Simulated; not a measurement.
# ZnSc, r2SCAN: a self-consistent calculation at fixed positions

Program: an electronic-structure code (development build), plane waves with its own PAW datasets. The cell is disordered. It was generated, and needn't be a real material.

## Input

Lengths are in Å, energies in eV and positions fractional. Keys for the starting density, mixing and convergence are left out.

```yaml
crystal:
  lattice:
    - [3.609662, -0.042728, 0.325871]
    - [0.315363, 3.20793, -0.125226]
    - [0.008013, 0.019869, 3.663951]
  atoms:
    - { symbol: Zn, position: [0.307544, 0.843021, 0.873378] }
    - { symbol: Sc, position: [0.860963, 0.340163, 0.453776] }
kpoints:
  mp_grid: { grid: [5, 6, 5], shift: [0.0, 0.0, 0.0] }
magnetization:
  spin_polarized: false
scf:
  occupations: { method: gaussian, width: 0.2401 }
  lower_state_search: "off"
hamiltonian:
  pseudopotentials: { kind: paw }
  xc: r2scan
basis:
  ecutwfc: 500
```

## Result

- Free energy: -5466.6582 eV per cell, -2733.3291 eV per atom (its zero depends on the PAW datasets)
- Energy extrapolated to zero smearing: -5466.6303 eV per cell
- Valence electrons: 23
- k-points at the start of the run: 76
- Spin: not polarised

Electrons near each atom are the smooth valence density's integral over a sphere (radii in Å: Zn 1.40, Sc 1.40). The spheres may overlap, only waves up to 11 Å⁻¹ are summed, and the values aren't ionic charges.

| Atom | Electrons |
|---|---|
| Zn 1 | 11.28 |
| Sc 2 | 9.35 |

Long-wave Fourier components of the smooth valence density, as its integral over the cell times exp(-iG·r), in electrons:

| h k l | d, Å | Re | Im |
|---|---|---|---|
| 0 0 1 | 3.645 | -0.42 | 4.64 |
| 1 0 0 | 3.596 | 1.34 | -3.19 |
| 0 1 0 | 3.212 | 1.32 | 1.78 |
| 1 0 1 | 2.691 | 1.11 | -12.3 |
| 1 1 0 | 2.505 | 6.00 | -11.1 |
| 0 1 -1 | 2.461 | 11.2 | 4.78 |
| 1 0 -1 | 2.446 | -11.0 | -5.79 |
| 0 1 1 | 2.362 | -0.16 | 11.8 |
| 1 -1 0 | 2.300 | -11.7 | -0.92 |
| 1 1 1 | 2.098 | 4.00 | 2.67 |
| 1 1 -1 | 2.032 | -1.16 | -2.07 |
| 1 -1 1 | 2.030 | 0.82 | -4.76 |
| 1 -1 -1 | 1.870 | -1.60 | 1.70 |
| 0 0 2 | 1.823 | 2.87 | 7.84 |

This state isn't known to be the ground state.
